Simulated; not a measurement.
# Br6SnRb2, r2SCAN: a self-consistent calculation at fixed positions

Program: an electronic-structure code (development build), plane waves with its own PAW datasets. The cell is a known structure type with other elements put in, at an estimated volume, with no exact symmetry. It was generated, and needn't be a real material.

## Input

Lengths are in Å, energies in eV and positions fractional. Keys for the starting density, mixing and convergence are left out.

```yaml
crystal:
  lattice:
    - [0.12827153, 5.23127841, 5.11840137]
    - [5.3706261, 0.04733563, 5.19933826]
    - [5.19782725, 5.13941546, 0.22013448]
  atoms:
    - { symbol: Br, position: [0.744243, 0.224025, 0.266175] }
    - { symbol: Br, position: [0.319088, 0.712638, 0.228926] }
    - { symbol: Br, position: [0.232599, 0.729242, 0.752083] }
    - { symbol: Br, position: [0.77349, 0.242276, 0.695248] }
    - { symbol: Br, position: [0.231519, 0.204996, 0.804781] }
    - { symbol: Br, position: [0.735295, 0.779823, 0.248152] }
    - { symbol: Sn, position: [0.510761, 0.509275, 0.471145] }
    - { symbol: Rb, position: [0.301201, 0.25063, 0.266906] }
    - { symbol: Rb, position: [0.754617, 0.781154, 0.720149] }
kpoints:
  mp_grid: { grid: [3, 3, 3], shift: [0.0, 0.0, 0.5] }
magnetization:
  spin_polarized: false
scf:
  occupations: { method: methfessel_paxton, width: 0.0219 }
  lower_state_search: "off"
hamiltonian:
  pseudopotentials: { kind: paw }
  xc: r2scan
basis:
  ecutwfc: 500
```

## Result

- Free energy: -29362.4820 eV per cell, -3262.4980 eV per atom (its zero depends on the PAW datasets)
- Energy extrapolated to zero smearing: -29362.4820 eV per cell
- Valence electrons: 74
- k-points at the start of the run: 14
- Spin: not polarised

Electrons near each atom are the smooth valence density's integral over a sphere (radii in Å: Br 1.40, Sn 1.40, Rb 1.40). The spheres may overlap, only waves up to 11 Å⁻¹ are summed, and the values aren't ionic charges.

| Atom | Electrons |
|---|---|
| Br 1 | 6.19 |
| Br 2 | 6.33 |
| Br 3 | 6.13 |
| Br 4 | 6.15 |
| Br 5 | 6.09 |
| Br 6 | 6.17 |
| Sn 7 | 12.40 |
| Rb 8 | 7.47 |
| Rb 9 | 7.47 |

Long-wave Fourier components of the smooth valence density, as the integral over the cell of the density times exp(-iG·r), in electrons:

| h k l | d, Å | Re | Im |
|---|---|---|---|
| 1 1 1 | 6.090 | -10.7 | -1.62 |
| 0 1 0 | 6.013 | -8.55 | 0.37 |
| 1 0 0 | 5.889 | -14.6 | 1.63 |
| 0 0 1 | 5.749 | -13.1 | -2.60 |
| 0 1 1 | 5.213 | 7.52 | 3.84 |
| 1 0 1 | 5.160 | 9.27 | 3.00 |
| 1 1 0 | 5.041 | 8.59 | 1.34 |
| 1 2 1 | 3.735 | 11.6 | -4.41 |
| 1 -1 0 | 3.685 | 12.2 | 3.36 |
| 2 1 1 | 3.657 | 10.6 | -1.41 |
| 1 1 2 | 3.650 | 11.3 | -4.29 |
| 0 1 -1 | 3.557 | 11.7 | -2.85 |
| 1 0 -1 | 3.522 | 10.4 | -11.0 |
| 0 2 1 | 3.184 | -7.35 | -0.83 |

This state isn't known to be the ground state.
